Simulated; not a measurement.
# Bi4Sm2Au2, PBE: a self-consistent calculation at fixed positions

Program: an electronic-structure code (development build), plane waves with its own PAW datasets. The cell matches entry 1561802 of the Crystallography Open Database, at 0.980 times its volume per atom.

## Input

Lengths are in Å, energies in eV and positions fractional. Keys for the starting density, mixing and convergence are left out.

```yaml
crystal:
  lattice:
    - [4.567535, 0.0, 0.0]
    - [0.0, 4.567535, 0.0]
    - [0.0, 0.0, 9.680313]
  atoms:
    - { symbol: Bi, position: [0.25, 0.25, 0.8153] }
    - { symbol: Bi, position: [0.75, 0.75, 0.1847] }
    - { symbol: Sm, position: [0.75, 0.75, 0.7635] }
    - { symbol: Sm, position: [0.25, 0.25, 0.2365] }
    - { symbol: Bi, position: [0.75, 0.25, 0.5] }
    - { symbol: Bi, position: [0.25, 0.75, 0.5] }
    - { symbol: Au, position: [0.75, 0.25, 0.0] }
    - { symbol: Au, position: [0.25, 0.75, 0.0] }
kpoints:
  mp_grid: { grid: [4, 4, 2], shift: [0.5, 0.5, 0.0] }
magnetization:
  spin_polarized: false
scf:
  occupations: { method: fermi_dirac }
  lower_state_search: "off"
hamiltonian:
  pseudopotentials: { kind: paw }
  xc: pbe
basis:
  ecutwfc: 420
```

## Result

- Free energy: -92369.4549 eV per cell, -11546.1819 eV per atom (its zero depends on the PAW datasets)
- Energy extrapolated to zero smearing: -92368.6627 eV per cell
- Valence electrons: 130
- k-points at the start of the run: 6
- Spin: not polarised

Electrons near each atom are the smooth valence density's integral over a sphere (radii in Å: Bi 1.40, Sm 1.40, Au 1.40). The spheres may overlap, only waves up to 11 Å⁻¹ are summed, and the values aren't ionic charges.

| Atom | Electrons |
|---|---|
| Bi 1 | 12.96 |
| Bi 2 | 12.96 |
| Sm 3 | 13.73 |
| Sm 4 | 13.73 |
| Bi 5 | 12.89 |
| Bi 6 | 12.89 |
| Au 7 | 17.92 |
| Au 8 | 17.92 |

Long-wave Fourier components of the smooth valence density, as its integral over the cell times exp(-iG·r), in electrons:

| h k l | d, Å | Re | Im |
|---|---|---|---|
| 0 0 1 | 9.680 | 21.9 | 0.00 |
| 0 0 2 | 4.840 | 14.5 | 0.00 |
| 0 1 1 | 4.131 | -3.12 | 0.00 |
| 0 1 -1 | 4.131 | 3.12 | 0.00 |
| 1 0 1 | 4.131 | -3.12 | 0.00 |
| 1 0 -1 | 4.131 | 3.12 | 0.00 |
| 0 1 2 | 3.322 | 9.57 | 0.00 |
| 0 1 -2 | 3.322 | -9.57 | 0.00 |
| 1 0 2 | 3.322 | 9.57 | 0.00 |
| 1 0 -2 | 3.322 | -9.57 | 0.00 |
| 1 1 0 | 3.230 | 6.53 | 0.00 |
| 1 -1 0 | 3.230 | -6.53 | 0.00 |
| 0 0 3 | 3.227 | -12.8 | 0.00 |
| 1 1 1 | 3.064 | -0.19 | 0.00 |

This state isn't known to be the ground state.
